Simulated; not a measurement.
# Ni5Th, PBE: a self-consistent calculation at fixed positions

Program: an electronic-structure code (development build), plane waves with its own PAW datasets. The cell is a known structure type with other elements put in, then strained and with its atoms displaced. It was generated, and needn't be a real material.

## Input

Lengths are in Å, energies in eV and positions fractional. Keys for the starting density, mixing and convergence are left out.

```yaml
crystal:
  lattice:
    - [2.564127, 4.316269, 0.014989]
    - [-2.495945, 4.276904, -0.016352]
    - [0.025561, -0.000642, 4.00369]
  atoms:
    - { symbol: Ni, position: [0.504197, 0.511044, 0.482427] }
    - { symbol: Ni, position: [0.507616, 0.010371, 0.497164] }
    - { symbol: Ni, position: [0.996709, 0.500001, 0.500148] }
    - { symbol: Ni, position: [0.337649, 0.350353, 0.997615] }
    - { symbol: Ni, position: [0.67093, 0.659971, 0.019083] }
    - { symbol: Th, position: [0.989246, 0.012203, 0.003099] }
kpoints:
  mp_grid: { grid: [4, 4, 5], shift: [0.0, 0.0, 0.0] }
magnetization:
  spin_polarized: false
scf:
  occupations: { method: fermi_dirac }
  lower_state_search: "off"
hamiltonian:
  pseudopotentials: { kind: paw }
  xc: pbe
basis:
  ecutwfc: 420
```

## Result

- Free energy: -42434.6890 eV per cell, -7072.4482 eV per atom (its zero depends on the PAW datasets)
- Energy extrapolated to zero smearing: -42434.5776 eV per cell
- Valence electrons: 102
- k-points at the start of the run: 42
- Spin: not polarised

Electrons near each atom are the smooth valence density's integral over a sphere (radii in Å: Ni 1.38, Th 1.40). The spheres may overlap, only waves up to 11 Å⁻¹ are summed, and the values aren't ionic charges.

| Atom | Electrons |
|---|---|
| Ni 1 | 17.91 |
| Ni 2 | 17.83 |
| Ni 3 | 17.85 |
| Ni 4 | 17.89 |
| Ni 5 | 17.93 |
| Th 6 | 8.60 |

Long-wave Fourier components of the smooth valence density, as the integral over the cell of the density times exp(-iG·r), in electrons:

| h k l | d, Å | Re | Im |
|---|---|---|---|
| 1 0 0 | 4.390 | -24.5 | 2.38 |
| 0 1 0 | 4.330 | -26.5 | 0.11 |
| 1 1 0 | 4.296 | -22.4 | 0.69 |
| 0 0 1 | 4.003 | -9.08 | -3.67 |
| 1 0 1 | 2.974 | 5.36 | 1.60 |
| 0 1 -1 | 2.956 | 0.33 | -1.84 |
| 1 0 -1 | 2.942 | 1.96 | -3.08 |
| 1 1 -1 | 2.930 | 7.26 | 1.40 |
| 1 1 1 | 2.928 | 3.82 | 0.17 |
| 0 1 1 | 2.924 | 3.48 | 1.98 |
| 1 -1 0 | 2.530 | 14.7 | 0.55 |
| 2 1 0 | 2.509 | 14.5 | -2.96 |
| 1 2 0 | 2.476 | 14.5 | 2.02 |
| 2 0 0 | 2.195 | 23.9 | -0.38 |

This state isn't known to be the ground state. Spin polarisation was switched off, and a magnetic state may lie much lower.
